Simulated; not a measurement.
# Ru2Zn6, PBEsol with spin-orbit coupling: a self-consistent calculation at fixed positions

Program: an electronic-structure code (development build), plane waves with its own PAW datasets. The cell is strained, with displaced atoms. It was generated, and needn't be a real material.

## Input

Lengths are in Å, energies in eV and positions fractional. Keys for the starting density, mixing and convergence are left out.

```yaml
crystal:
  lattice:
    - [0.03774, 3.790794, -0.024933]
    - [3.848057, 0.03774, 0.029723]
    - [1.881579, 1.965705, -7.754308]
  atoms:
    - { symbol: Ru, position: [0.095885, 0.091773, 0.786874] }
    - { symbol: Ru, position: [0.891188, 0.859336, 0.235934] }
    - { symbol: Zn, position: [0.488608, 0.950509, 0.990083] }
    - { symbol: Zn, position: [0.033823, 0.465655, 0.977708] }
    - { symbol: Zn, position: [0.75451, 0.217505, 0.50205] }
    - { symbol: Zn, position: [0.265482, 0.783025, 0.496034] }
    - { symbol: Zn, position: [0.619796, 0.647865, 0.742816] }
    - { symbol: Zn, position: [0.358764, 0.367428, 0.27057] }
kpoints:
  mp_grid: { grid: [5, 5, 3], shift: [0.0, 0.5, 0.0] }
magnetization:
  noncollinear: true
  spin_orbit: true
scf:
  occupations: { method: fermi_dirac, width: 0.0499 }
hamiltonian:
  pseudopotentials: { kind: paw_fr }
  xc: pbesol
basis:
  ecutwfc: 420
```

## Result

- Free energy: -31322.0580 eV per cell, -3915.2573 eV per atom (its zero depends on the PAW datasets)
- Energy extrapolated to zero smearing: -31322.0443 eV per cell
- Valence electrons: 104
- k-points at the start of the run: 38
- Spin: spinor wavefunctions, with every site's spin moment under 0.01 μB

Electrons near each atom are the smooth valence density's integral over a sphere (radii in Å: Ru 1.40, Zn 1.40). The spheres may overlap, only waves up to 11 Å⁻¹ are summed, and the values aren't ionic charges.

| Atom | Electrons |
|---|---|
| Ru 1 | 15.28 |
| Ru 2 | 15.02 |
| Zn 3 | 11.71 |
| Zn 4 | 11.73 |
| Zn 5 | 11.46 |
| Zn 6 | 11.47 |
| Zn 7 | 11.54 |
| Zn 8 | 11.47 |

Long-wave Fourier components of the smooth valence density, as the integral over the cell of the density times exp(-iG·r), in electrons:

| h k l | d, Å | Re | Im |
|---|---|---|---|
| 0 0 1 | 7.755 | 2.60 | 1.88 |
| 0 0 2 | 3.878 | -3.13 | 8.86 |
| 0 1 0 | 3.748 | 8.65 | 4.05 |
| 0 1 1 | 3.720 | 0.91 | 2.82 |
| 1 0 1 | 3.693 | 4.29 | -2.77 |
| 1 0 0 | 3.670 | 4.70 | -2.72 |
| 0 1 -1 | 3.110 | -0.39 | -1.05 |
| 1 0 2 | 3.076 | 2.62 | -0.12 |
| 0 1 2 | 3.063 | 6.18 | -2.22 |
| 1 0 -1 | 3.037 | 4.68 | -2.66 |
| 1 1 1 | 2.727 | 2.68 | -1.89 |
| 1 -1 0 | 2.673 | 2.24 | 5.98 |
| 0 0 3 | 2.585 | -4.34 | 5.46 |
| 1 1 0 | 2.574 | 1.22 | -3.29 |

This state isn't known to be the ground state.
